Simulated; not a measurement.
# Bi2O2Cr2Sr3Tl3, r2SCAN: a self-consistent calculation at fixed positions

Program: an electronic-structure code (development build), plane waves with its own PAW datasets. The cell is a stack of two films. It was generated, and needn't be a real material.

## Input

Lengths are in Å, energies in eV and positions fractional. Keys for the starting density, mixing and convergence are left out.

```yaml
crystal:
  lattice:
    - [3.966482, 0.052163, -0.034469]
    - [-0.052163, -4.054974, 0.082267]
    - [-0.169553, -0.404665, 19.427767]
  atoms:
    - { symbol: Bi, position: [0.825564, 0.433709, 0.216334] }
    - { symbol: Bi, position: [0.310267, 0.923934, 0.090789] }
    - { symbol: O, position: [0.320365, 0.427285, 0.152746] }
    - { symbol: O, position: [0.828846, 0.923478, 0.153269] }
    - { symbol: Cr, position: [0.818645, 0.429029, 0.047282] }
    - { symbol: Cr, position: [0.328176, 0.932516, 0.2604] }
    - { symbol: Sr, position: [0.280238, 0.805065, 0.479548] }
    - { symbol: Sr, position: [0.290224, 0.801717, 0.701535] }
    - { symbol: Sr, position: [0.274709, 0.800723, 0.921946] }
    - { symbol: Tl, position: [0.774967, 0.298609, 0.36522] }
    - { symbol: Tl, position: [0.784044, 0.305561, 0.588125] }
    - { symbol: Tl, position: [0.777794, 0.313657, 0.812364] }
kpoints:
  mp_grid: { grid: [5, 5, 1], shift: [0.0, 0.5, 0.0] }
magnetization:
  spin_polarized: false
scf:
  occupations: { method: fermi_dirac }
  lower_state_search: "off"
hamiltonian:
  pseudopotentials: { kind: paw }
  xc: r2scan
basis:
  ecutwfc: 500
```

## Result

- Free energy: -77756.2411 eV per cell, -6479.6868 eV per atom (its zero depends on the PAW datasets)
- Energy extrapolated to zero smearing: -77756.0087 eV per cell
- Valence electrons: 139
- k-points at the start of the run: 13
- Spin: not polarised

Electrons near each atom are the smooth valence density's integral over a sphere (radii in Å: Bi 1.40, O 0.95, Cr 1.40, Sr 1.40, Tl 1.40). The spheres may overlap, only waves up to 11 Å⁻¹ are summed, and the values aren't ionic charges.

| Atom | Electrons |
|---|---|
| Bi 1 | 12.88 |
| Bi 2 | 12.86 |
| O 3 | 5.65 |
| O 4 | 5.66 |
| Cr 5 | 12.90 |
| Cr 6 | 12.88 |
| Sr 7 | 7.99 |
| Sr 8 | 7.99 |
| Sr 9 | 8.01 |
| Tl 10 | 11.30 |
| Tl 11 | 11.31 |
| Tl 12 | 11.31 |

Long-wave Fourier components of the smooth valence density, as its integral over the cell times exp(-iG·r), in electrons:

| h k l | d, Å | Re | Im |
|---|---|---|---|
| 0 0 1 | 19.413 | 16.2 | -28.4 |
| 0 0 2 | 9.707 | -11.4 | -20.7 |
| 0 0 3 | 6.471 | -10.1 | -2.00 |
| 0 0 4 | 4.853 | -2.03 | -11.3 |
| 0 1 0 | 4.051 | -3.64 | -7.59 |
| 0 1 1 | 3.999 | -2.53 | 2.51 |
| 1 0 0 | 3.965 | 1.84 | 8.47 |
| 0 1 -1 | 3.934 | -2.36 | 8.81 |
| 1 0 -1 | 3.898 | 3.18 | -4.21 |
| 0 0 5 | 3.883 | 2.73 | -10.5 |
| 1 0 1 | 3.872 | -0.21 | -2.59 |
| 0 1 2 | 3.794 | -0.14 | 5.24 |
| 1 0 -2 | 3.692 | 4.24 | -0.10 |
| 0 1 -2 | 3.686 | -6.26 | 2.73 |

This state isn't known to be the ground state.
